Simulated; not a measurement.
# BiRb2Cl6Na, PBE: a self-consistent calculation at fixed positions

Program: an electronic-structure code (development build), plane waves with its own PAW datasets. The cell is a known structure type with other elements put in, then strained and with its atoms displaced. It was generated, and needn't be a real material.

## Input

Lengths are in Å, energies in eV and positions fractional. Keys for the starting density, mixing and convergence are left out.

```yaml
crystal:
  lattice:
    - [-0.016165, 5.24021, 5.266754]
    - [5.191805, 0.002164, 5.248425]
    - [5.20816, 5.238236, -0.014191]
  atoms:
    - { symbol: Bi, position: [0.516418, 0.508098, 0.515255] }
    - { symbol: Rb, position: [0.205982, 0.294967, 0.2886] }
    - { symbol: Rb, position: [0.701914, 0.747211, 0.795395] }
    - { symbol: Cl, position: [0.736657, 0.246065, 0.266314] }
    - { symbol: Cl, position: [0.246241, 0.768693, 0.251785] }
    - { symbol: Cl, position: [0.297704, 0.731263, 0.730706] }
    - { symbol: Cl, position: [0.758357, 0.252038, 0.738757] }
    - { symbol: Cl, position: [0.268117, 0.266856, 0.792817] }
    - { symbol: Cl, position: [0.747056, 0.75147, 0.214468] }
    - { symbol: Na, position: [0.049914, 0.97833, 0.94505] }
kpoints:
  mp_grid: { grid: [3, 3, 3], shift: [0.0, 0.5, 0.5] }
magnetization:
  spin_polarized: false
scf:
  occupations: { method: fermi_dirac }
  lower_state_search: "off"
hamiltonian:
  pseudopotentials: { kind: paw }
  xc: pbe
basis:
  ecutwfc: 420
```

## Result

- Free energy: -26908.4956 eV per cell, -2690.8496 eV per atom (its zero depends on the PAW datasets)
- Energy extrapolated to zero smearing: -26908.4956 eV per cell
- Valence electrons: 84
- k-points at the start of the run: 14
- Spin: not polarised

Electrons near each atom are the smooth valence density's integral over a sphere (radii in Å: Bi 1.40, Rb 1.40, Cl 1.28, Na 1.40). The spheres may overlap, only waves up to 11 Å⁻¹ are summed, and the values aren't ionic charges.

| Atom | Electrons |
|---|---|
| Bi 1 | 12.92 |
| Rb 2 | 7.43 |
| Rb 3 | 7.44 |
| Cl 4 | 6.23 |
| Cl 5 | 6.23 |
| Cl 6 | 6.41 |
| Cl 7 | 6.31 |
| Cl 8 | 6.26 |
| Cl 9 | 6.27 |
| Na 10 | 8.39 |

Long-wave Fourier components of the smooth valence density, as its integral over the cell times exp(-iG·r), in electrons:

| h k l | d, Å | Re | Im |
|---|---|---|---|
| 1 0 0 | 6.061 | -7.34 | -0.95 |
| 0 0 1 | 6.058 | -3.22 | 3.48 |
| 1 1 1 | 6.036 | -6.46 | 4.45 |
| 0 1 0 | 6.033 | -6.86 | 1.89 |
| 1 1 0 | 5.265 | 17.6 | -5.32 |
| 1 0 1 | 5.238 | 16.7 | -4.45 |
| 0 1 1 | 5.208 | 17.3 | 4.84 |
| 2 1 1 | 3.715 | 17.6 | -1.56 |
| 1 0 -1 | 3.714 | 15.4 | 1.86 |
| 0 1 -1 | 3.712 | 17.7 | 2.04 |
| 1 1 2 | 3.693 | 14.0 | -4.19 |
| 1 -1 0 | 3.693 | 16.6 | 1.81 |
| 1 2 1 | 3.691 | 17.2 | -2.88 |
| 2 1 0 | 3.176 | -1.57 | -0.30 |

This state isn't known to be the ground state.
